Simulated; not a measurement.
# Li8Zn4Si4, r2SCAN: a self-consistent calculation at fixed positions

Program: an electronic-structure code (development build), plane waves with its own PAW datasets. The cell is disordered. It was generated, and needn't be a real material.

## Input

Lengths are in Å, energies in eV and positions fractional. Keys for the starting density, mixing and convergence are left out.

```yaml
crystal:
  lattice:
    - [6.227105, -1.174116, 0.549074]
    - [0.671315, 7.069602, -1.157998]
    - [-0.135438, -0.140822, 6.233565]
  atoms:
    - { symbol: Li, position: [0.112869, 0.045829, 0.727747] }
    - { symbol: Li, position: [0.052577, 0.265092, 0.117087] }
    - { symbol: Zn, position: [0.586988, 0.877254, 0.580832] }
    - { symbol: Zn, position: [0.931518, 0.708416, 0.949566] }
    - { symbol: Li, position: [0.30763, 0.466871, 0.87367] }
    - { symbol: Li, position: [0.025686, 0.963198, 0.304488] }
    - { symbol: Zn, position: [0.916481, 0.355411, 0.744803] }
    - { symbol: Zn, position: [0.296394, 0.258539, 0.449187] }
    - { symbol: Si, position: [0.597657, 0.815944, 0.163712] }
    - { symbol: Si, position: [0.218443, 0.706402, 0.644657] }
    - { symbol: Li, position: [0.688592, 0.168572, 0.333965] }
    - { symbol: Li, position: [0.619249, 0.510671, 0.576839] }
    - { symbol: Li, position: [0.438629, 0.065307, 0.988811] }
    - { symbol: Li, position: [0.959378, 0.6009, 0.333227] }
    - { symbol: Si, position: [0.646721, 0.397566, 0.066615] }
    - { symbol: Si, position: [0.359431, 0.559068, 0.285934] }
kpoints:
  mp_grid: { grid: [3, 3, 3], shift: [0.5, 0.5, 0.0] }
magnetization:
  spin_polarized: false
scf:
  occupations: { method: methfessel_paxton, width: 0.188 }
  lower_state_search: "off"
hamiltonian:
  pseudopotentials: { kind: paw }
  xc: r2scan
basis:
  ecutwfc: 500
```

## Result

- Free energy: -17497.9128 eV per cell, -1093.6195 eV per atom (its zero depends on the PAW datasets)
- Energy extrapolated to zero smearing: -17497.9142 eV per cell
- Valence electrons: 88
- k-points at the start of the run: 14
- Spin: not polarised

Electrons near each atom are the smooth valence density's integral over a sphere (radii in Å: Li 1.40, Zn 1.40, Si 1.40). The spheres may overlap, only waves up to 11 Å⁻¹ are summed, and the values aren't ionic charges.

| Atom | Electrons |
|---|---|
| Li 1 | 2.70 |
| Li 2 | 2.70 |
| Zn 3 | 11.11 |
| Zn 4 | 11.20 |
| Li 5 | 2.84 |
| Li 6 | 2.61 |
| Zn 7 | 11.18 |
| Zn 8 | 11.17 |
| Si 9 | 3.16 |
| Si 10 | 3.26 |
| Li 11 | 2.76 |
| Li 12 | 2.73 |
| Li 13 | 2.64 |
| Li 14 | 2.76 |
| Si 15 | 3.19 |
| Si 16 | 3.43 |

Long-wave Fourier components of the smooth valence density, as its integral over the cell times exp(-iG·r), in electrons:

| h k l | d, Å | Re | Im |
|---|---|---|---|
| 0 1 0 | 7.040 | -6.25 | -1.14 |
| 1 0 0 | 6.318 | 4.52 | 2.49 |
| 0 0 1 | 6.121 | -7.86 | 9.03 |
| 0 1 -1 | 5.093 | -5.00 | 11.9 |
| 1 -1 0 | 4.936 | 0.77 | 1.54 |
| 1 0 1 | 4.513 | 9.05 | 15.1 |
| 1 1 0 | 4.499 | -21.3 | -1.17 |
| 1 0 -1 | 4.288 | 21.2 | -0.47 |
| 0 1 1 | 4.257 | -8.57 | 4.97 |
| 1 -1 1 | 4.197 | -8.28 | -24.2 |
| 1 1 -1 | 3.768 | -4.26 | 8.25 |
| 1 -1 -1 | 3.564 | -0.78 | -2.14 |
| 0 2 0 | 3.520 | -13.7 | 11.0 |
| 1 1 1 | 3.497 | 15.9 | 1.64 |

This state isn't known to be the ground state.
